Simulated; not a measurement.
# Ag2Hg2As2S6, LDA: a self-consistent calculation at fixed positions

Program: an electronic-structure code (development build), plane waves with its own PAW datasets. The cell is strained, with displaced atoms. It was generated, and needn't be a real material.

## Input

Lengths are in Å, energies in eV and positions fractional. Keys for the starting density, mixing and convergence are left out.

```yaml
crystal:
  lattice:
    - [-7.672332, 0.048723, -0.110541]
    - [-1.322696, -5.594011, 2.928084]
    - [-1.393808, 5.638957, 2.979038]
  atoms:
    - { symbol: Ag, position: [0.751623, 0.034766, 0.070284] }
    - { symbol: Ag, position: [0.228374, 0.981723, 0.960744] }
    - { symbol: Hg, position: [0.217652, 0.741288, 0.368653] }
    - { symbol: Hg, position: [0.683739, 0.332218, 0.700553] }
    - { symbol: As, position: [0.700494, 0.663729, 0.394937] }
    - { symbol: As, position: [0.218168, 0.359045, 0.644289] }
    - { symbol: S, position: [0.591922, 0.40965, 0.391808] }
    - { symbol: S, position: [0.106586, 0.449986, 0.431984] }
    - { symbol: S, position: [0.982591, 0.171548, 0.770246] }
    - { symbol: S, position: [0.502126, 0.782197, 0.215995] }
    - { symbol: S, position: [0.570988, 0.987584, 0.77638] }
    - { symbol: S, position: [0.017811, 0.781484, 0.051834] }
kpoints:
  mp_grid: { grid: [3, 4, 4], shift: [0.0, 0.5, 0.0] }
magnetization:
  spin_polarized: false
scf:
  occupations: { method: cold, width: 0.1171 }
  lower_state_search: "off"
hamiltonian:
  pseudopotentials: { kind: paw }
  xc: lda
basis:
  ecutwfc: 420
```

## Result

- Free energy: -56724.5006 eV per cell, -4727.0417 eV per atom (its zero depends on the PAW datasets)
- Energy extrapolated to zero smearing: -56724.5006 eV per cell
- Valence electrons: 144
- k-points at the start of the run: 24
- Spin: not polarised

Electrons near each atom are the smooth valence density's integral over a sphere (radii in Å: Ag 1.40, Hg 1.40, As 1.40, S 1.32). The spheres may overlap, only waves up to 11 Å⁻¹ are summed, and the values aren't ionic charges.

| Atom | Electrons |
|---|---|
| Ag 1 | 18.43 |
| Ag 2 | 17.99 |
| Hg 3 | 18.74 |
| Hg 4 | 18.53 |
| As 5 | 14.65 |
| As 6 | 14.12 |
| S 7 | 5.92 |
| S 8 | 5.57 |
| S 9 | 5.20 |
| S 10 | 5.34 |
| S 11 | 5.42 |
| S 12 | 5.35 |

Long-wave Fourier components of the smooth valence density, as the integral over the cell of the density times exp(-iG·r), in electrons:

| h k l | d, Å | Re | Im |
|---|---|---|---|
| 1 0 0 | 7.017 | -2.33 | 0.47 |
| 0 1 -1 | 5.616 | 6.55 | -0.21 |
| 0 0 1 | 5.275 | -4.90 | 1.23 |
| 0 1 0 | 5.234 | 8.66 | 3.03 |
| 1 0 1 | 5.223 | 5.96 | 4.40 |
| 1 1 0 | 5.157 | 19.9 | -1.69 |
| 1 -1 1 | 4.401 | 4.84 | -0.58 |
| 1 1 -1 | 4.368 | 1.27 | 4.19 |
| 1 0 -1 | 3.631 | 5.07 | 3.63 |
| 1 -1 0 | 3.627 | -9.88 | -3.44 |
| 2 0 1 | 3.581 | 6.63 | 16.0 |
| 2 1 0 | 3.550 | -9.44 | 10.9 |
| 2 0 0 | 3.508 | -54.7 | -38.6 |
| 1 1 1 | 3.250 | 8.60 | -0.34 |

This state isn't known to be the ground state.
